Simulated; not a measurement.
# SnHfPd, r2SCAN: a self-consistent calculation at fixed positions

Program: an electronic-structure code (development build), plane waves with its own PAW datasets. The cell is strained, with displaced atoms. It was generated, and needn't be a real material.

## Input

Lengths are in Å, energies in eV and positions fractional. Keys for the starting density, mixing and convergence are left out.

```yaml
crystal:
  lattice:
    - [-0.004064, 3.210866, 3.220206]
    - [3.237329, 0.008791, 3.207351]
    - [3.252529, 3.213211, -0.006409]
  atoms:
    - { symbol: Sn, position: [0.59422, 0.474836, 0.474503] }
    - { symbol: Hf, position: [0.909062, 0.034386, 0.033277] }
    - { symbol: Pd, position: [0.185442, 0.336963, 0.232788] }
kpoints:
  mp_grid: { grid: [5, 5, 5], shift: [0.0, 0.5, 0.5] }
magnetization:
  spin_polarized: false
scf:
  occupations: { method: fermi_dirac }
  lower_state_search: "off"
hamiltonian:
  pseudopotentials: { kind: paw }
  xc: r2scan
basis:
  ecutwfc: 500
```

## Result

- Free energy: -28757.4005 eV per cell, -9585.8002 eV per atom (its zero depends on the PAW datasets)
- Energy extrapolated to zero smearing: -28757.3966 eV per cell
- Valence electrons: 58
- k-points at the start of the run: 63
- Spin: not polarised

Electrons near each atom are the smooth valence density's integral over a sphere (radii in Å: Sn 1.40, Hf 1.40, Pd 1.40). The spheres may overlap, only waves up to 11 Å⁻¹ are summed, and the values aren't ionic charges.

| Atom | Electrons |
|---|---|
| Sn 1 | 12.69 |
| Hf 2 | 23.91 |
| Pd 3 | 17.78 |

Long-wave Fourier components of the smooth valence density, as the integral over the cell of the density times exp(-iG·r), in electrons:

| h k l | d, Å | Re | Im |
|---|---|---|---|
| 0 0 1 | 3.732 | 11.1 | -19.1 |
| 1 0 0 | 3.728 | 13.8 | 3.62 |
| 1 1 1 | 3.722 | 10.5 | 19.0 |
| 0 1 0 | 3.708 | 2.57 | -17.2 |
| 0 1 1 | 3.247 | 13.7 | 0.48 |
| 1 1 0 | 3.217 | 12.6 | 4.40 |
| 1 0 1 | 3.208 | 14.1 | -3.24 |
| 1 0 -1 | 2.292 | 22.9 | 8.31 |
| 1 1 2 | 2.286 | 28.9 | -0.92 |
| 1 2 1 | 2.279 | 27.3 | -6.48 |
| 1 -1 0 | 2.278 | 19.3 | 12.9 |
| 2 1 1 | 2.274 | 22.5 | 7.74 |
| 0 1 -1 | 2.269 | 26.9 | -5.42 |
| 0 1 2 | 1.959 | 7.48 | -2.72 |

This state isn't known to be the ground state.
